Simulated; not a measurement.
# Rh5Zr, BLYP +U: a self-consistent calculation at fixed positions

Program: an electronic-structure code (development build), plane waves with its own PAW datasets. The cell is a known structure type with other elements put in, then strained and with its atoms displaced. It was generated, and needn't be a real material.

## Input

Lengths are in Å, energies in eV and positions fractional. Keys for the starting density, mixing and convergence are left out.

```yaml
crystal:
  lattice:
    - [0.035342, 3.522446, 3.533534]
    - [3.396343, 0.03727, 3.531605]
    - [3.423348, 3.547522, 0.010266]
  atoms:
    - { symbol: Rh, position: [0.227581, 0.284747, 0.220302] }
    - { symbol: Zr, position: [0.983952, 0.012291, 0.03175] }
    - { symbol: Rh, position: [0.633229, 0.646066, 0.635207] }
    - { symbol: Rh, position: [0.108445, 0.622677, 0.640421] }
    - { symbol: Rh, position: [0.631466, 0.627281, 0.135109] }
    - { symbol: Rh, position: [0.620822, 0.093467, 0.640439] }
kpoints:
  mp_grid: { grid: [5, 5, 5], shift: [0.0, 0.0, 0.5] }
magnetization:
  spin_polarized: false
scf:
  occupations: { method: cold, width: 0.0696 }
  lower_state_search: "off"
hamiltonian:
  pseudopotentials: { kind: paw }
  xc: blyp
  hubbard:
    projectors: all-electron-ortho-atomic
    sites: [{ species: Zr, l: d, u_eff: 5.55 }]
basis:
  ecutwfc: 420
```

## Result

- Free energy: -36274.3330 eV per cell, -6045.7222 eV per atom (its zero depends on the PAW datasets)
- Energy extrapolated to zero smearing: -36274.3322 eV per cell
- Valence electrons: 97
- k-points at the start of the run: 63
- Spin: not polarised

Electrons near each atom are the smooth valence density's integral over a sphere (radii in Å: Rh 1.40, Zr 1.40). The spheres may overlap, only waves up to 11 Å⁻¹ are summed, and the values aren't ionic charges.

| Atom | Electrons |
|---|---|
| Rh 1 | 16.33 |
| Zr 2 | 10.06 |
| Rh 3 | 17.13 |
| Rh 4 | 17.05 |
| Rh 5 | 16.99 |
| Rh 6 | 17.17 |

Eigenvalues of the Hubbard occupation matrices (for one spin):

- Zr 2 4d: 0.23 0.26 0.27 0.28 0.32

Long-wave Fourier components of the smooth valence density, as its integral over the cell times exp(-iG·r), in electrons:

| h k l | d, Å | Re | Im |
|---|---|---|---|
| 1 1 1 | 4.047 | -9.81 | -9.52 |
| 0 0 1 | 4.032 | -6.48 | 5.69 |
| 1 0 0 | 3.991 | -7.28 | 7.80 |
| 0 1 0 | 3.989 | -10.6 | 8.14 |
| 1 1 0 | 3.527 | -12.2 | 0.93 |
| 1 0 1 | 3.516 | -5.66 | -4.52 |
| 0 1 1 | 3.392 | -8.97 | -1.29 |
| 2 1 1 | 2.494 | 13.4 | 3.37 |
| 0 1 -1 | 2.486 | 13.0 | -5.66 |
| 1 1 2 | 2.463 | 13.1 | 4.90 |
| 1 2 1 | 2.448 | 13.9 | -2.46 |
| 1 0 -1 | 2.442 | 13.0 | 0.13 |
| 1 -1 0 | 2.419 | 12.4 | 5.02 |
| 2 1 2 | 2.127 | 13.3 | -20.7 |

This state isn't known to be the ground state.
